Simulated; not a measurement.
# Ho2O8V2, r2SCAN: a self-consistent calculation at fixed positions

Program: an electronic-structure code (development build), plane waves with its own PAW datasets. The cell is disordered. It was generated, and needn't be a real material.

## Input

Lengths are in Å, energies in eV and positions fractional. Keys for the starting density, mixing and convergence are left out.

```yaml
crystal:
  lattice:
    - [6.699818, 1.016587, -1.526227]
    - [-0.398553, 4.851594, -1.029709]
    - [0.836165, -0.155715, 4.853234]
  atoms:
    - { symbol: Ho, position: [0.152968, 0.085789, 0.071245] }
    - { symbol: Ho, position: [0.754209, 0.302333, 0.548144] }
    - { symbol: O, position: [0.584509, 0.924304, 0.185922] }
    - { symbol: O, position: [0.495996, 0.238309, 0.067329] }
    - { symbol: O, position: [0.705247, 0.026298, 0.925803] }
    - { symbol: O, position: [0.078896, 0.570835, 0.682299] }
    - { symbol: O, position: [0.999662, 0.883012, 0.582428] }
    - { symbol: O, position: [0.273745, 0.498247, 0.90904] }
    - { symbol: O, position: [0.521684, 0.55218, 0.971753] }
    - { symbol: O, position: [0.700715, 0.818345, 0.579098] }
    - { symbol: V, position: [0.880219, 0.647174, 0.145856] }
    - { symbol: V, position: [0.386763, 0.715149, 0.43651] }
kpoints:
  mp_grid: { grid: [3, 4, 4], shift: [0.5, 0.0, 0.5] }
magnetization:
  spin_polarized: false
scf:
  occupations: { method: fermi_dirac, width: 0.1174 }
  lower_state_search: standard
hamiltonian:
  pseudopotentials: { kind: paw }
  xc: r2scan
basis:
  ecutwfc: 500
```

## Result

- Free energy: -33015.4224 eV per cell, -2751.2852 eV per atom (its zero depends on the PAW datasets)
- Energy extrapolated to zero smearing: -33014.8128 eV per cell
- Valence electrons: 116
- k-points at the start of the run: 24
- Spin: not polarised

Electrons near each atom are the smooth valence density's integral over a sphere (radii in Å: Ho 1.40, O 0.95, V 1.40). The spheres may overlap, only waves up to 11 Å⁻¹ are summed, and the values aren't ionic charges.

| Atom | Electrons |
|---|---|
| Ho 1 | 18.79 |
| Ho 2 | 18.80 |
| O 3 | 5.50 |
| O 4 | 5.44 |
| O 5 | 5.43 |
| O 6 | 5.43 |
| O 7 | 5.50 |
| O 8 | 5.45 |
| O 9 | 5.45 |
| O 10 | 5.51 |
| V 11 | 11.67 |
| V 12 | 11.53 |

Long-wave Fourier components of the smooth valence density, as the integral over the cell of the density times exp(-iG·r), in electrons:

| h k l | d, Å | Re | Im |
|---|---|---|---|
| 1 0 0 | 6.900 | 1.38 | 9.89 |
| 0 1 0 | 4.796 | 1.91 | 2.39 |
| 0 0 1 | 4.771 | 5.60 | -5.62 |
| 1 1 0 | 4.137 | 9.18 | -4.73 |
| 1 0 -1 | 3.982 | 6.00 | -22.0 |
| 0 1 -1 | 3.889 | 4.53 | 1.02 |
| 1 0 1 | 3.868 | -3.89 | -15.1 |
| 1 -1 0 | 3.766 | -0.99 | -2.22 |
| 1 1 -1 | 3.554 | -7.02 | -7.30 |
| 2 0 0 | 3.450 | -11.3 | -8.12 |
| 1 -1 1 | 3.244 | 18.8 | -14.8 |
| 0 1 1 | 3.033 | 12.7 | -14.7 |
| 2 1 0 | 2.944 | -16.0 | -5.07 |
| 2 0 -1 | 2.838 | 2.41 | -6.79 |

This state isn't known to be the ground state. Spin polarisation was switched off, and a magnetic state may lie much lower.
